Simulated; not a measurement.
# V2O6La2, PBE: a self-consistent calculation at fixed positions

Program: an electronic-structure code (development build), plane waves with its own PAW datasets. The cell is a known structure type with other elements put in, at an estimated volume. It was generated, and needn't be a real material.

## Input

Lengths are in Å, energies in eV and positions fractional. Keys for the starting density, mixing and convergence are left out.

```yaml
crystal:
  lattice:
    - [0.0, 3.9773762, 3.9773762]
    - [3.9773762, 0.0, 3.9773762]
    - [3.9773762, 3.9773762, 0.0]
  atoms:
    - { symbol: V, position: [0.0, 0.0, 0.0], spin: 2.0 }
    - { symbol: V, position: [0.5, 0.5, 0.5], spin: -2.0 }
    - { symbol: O, position: [0.75, 0.25, 0.25] }
    - { symbol: O, position: [0.25, 0.75, 0.75] }
    - { symbol: O, position: [0.25, 0.75, 0.25] }
    - { symbol: O, position: [0.75, 0.25, 0.75] }
    - { symbol: O, position: [0.25, 0.25, 0.75] }
    - { symbol: O, position: [0.75, 0.75, 0.25] }
    - { symbol: La, position: [0.25, 0.25, 0.25] }
    - { symbol: La, position: [0.75, 0.75, 0.75] }
kpoints:
  mp_grid: { grid: [4, 4, 4], shift: [0.0, 0.0, 0.0] }
magnetization:
  spin_polarized: true
scf:
  occupations: { method: fermi_dirac }
hamiltonian:
  pseudopotentials: { kind: paw }
  xc: pbe
basis:
  ecutwfc: 420
```

## Result

- Free energy: -21743.3964 eV per cell, -2174.3396 eV per atom (its zero depends on the PAW datasets)
- Energy extrapolated to zero smearing: -21743.2875 eV per cell
- Valence electrons: 84
- k-points at the start of the run: 8
- Spin: collinear
- Total spin moment of the cell: about 0.0 μB

Electrons near each atom are the smooth valence density's integral over a sphere (radii in Å: V 1.40, O 0.95, La 1.40). The spheres may overlap, only waves up to 11 Å⁻¹ are summed, and the values aren't ionic charges. The spin moments are the program's own, from other spheres that don't overlap.

| Atom | Electrons | Spin moment, μB |
|---|---|---|
| V 1 | 13.05 | 1.14 |
| V 2 | 13.05 | -1.14 |
| O 3 | 5.69 | 0.00 |
| O 4 | 5.69 | 0.00 |
| O 5 | 5.69 | 0.00 |
| O 6 | 5.69 | 0.00 |
| O 7 | 5.69 | 0.00 |
| O 8 | 5.69 | 0.00 |
| La 9 | 8.07 | 0.00 |
| La 10 | 8.07 | 0.00 |

Long-wave Fourier components of the smooth valence density, as the integral over the cell of the density times exp(-iG·r), in electrons:

| h k l | d, Å | Re | Im |
|---|---|---|---|
| 0 1 1 | 3.977 | 18.2 | 0.00 |
| 1 0 1 | 3.977 | 18.2 | 0.00 |
| 1 1 0 | 3.977 | 18.2 | 0.00 |
| 1 2 1 | 2.812 | 14.3 | 0.00 |
| 2 1 1 | 2.812 | 14.3 | 0.00 |
| 0 1 -1 | 2.812 | 14.3 | 0.00 |
| 1 0 -1 | 2.812 | 14.3 | 0.00 |
| 1 1 2 | 2.812 | 14.3 | 0.00 |
| 1 -1 0 | 2.812 | 14.3 | 0.00 |
| 0 0 2 | 2.296 | -12.9 | 0.00 |
| 0 2 0 | 2.296 | -12.9 | 0.00 |
| 2 0 0 | 2.296 | -12.9 | 0.00 |
| 2 2 2 | 2.296 | -12.9 | 0.00 |
| 0 2 2 | 1.989 | 32.0 | 0.00 |

This state isn't known to be the ground state.
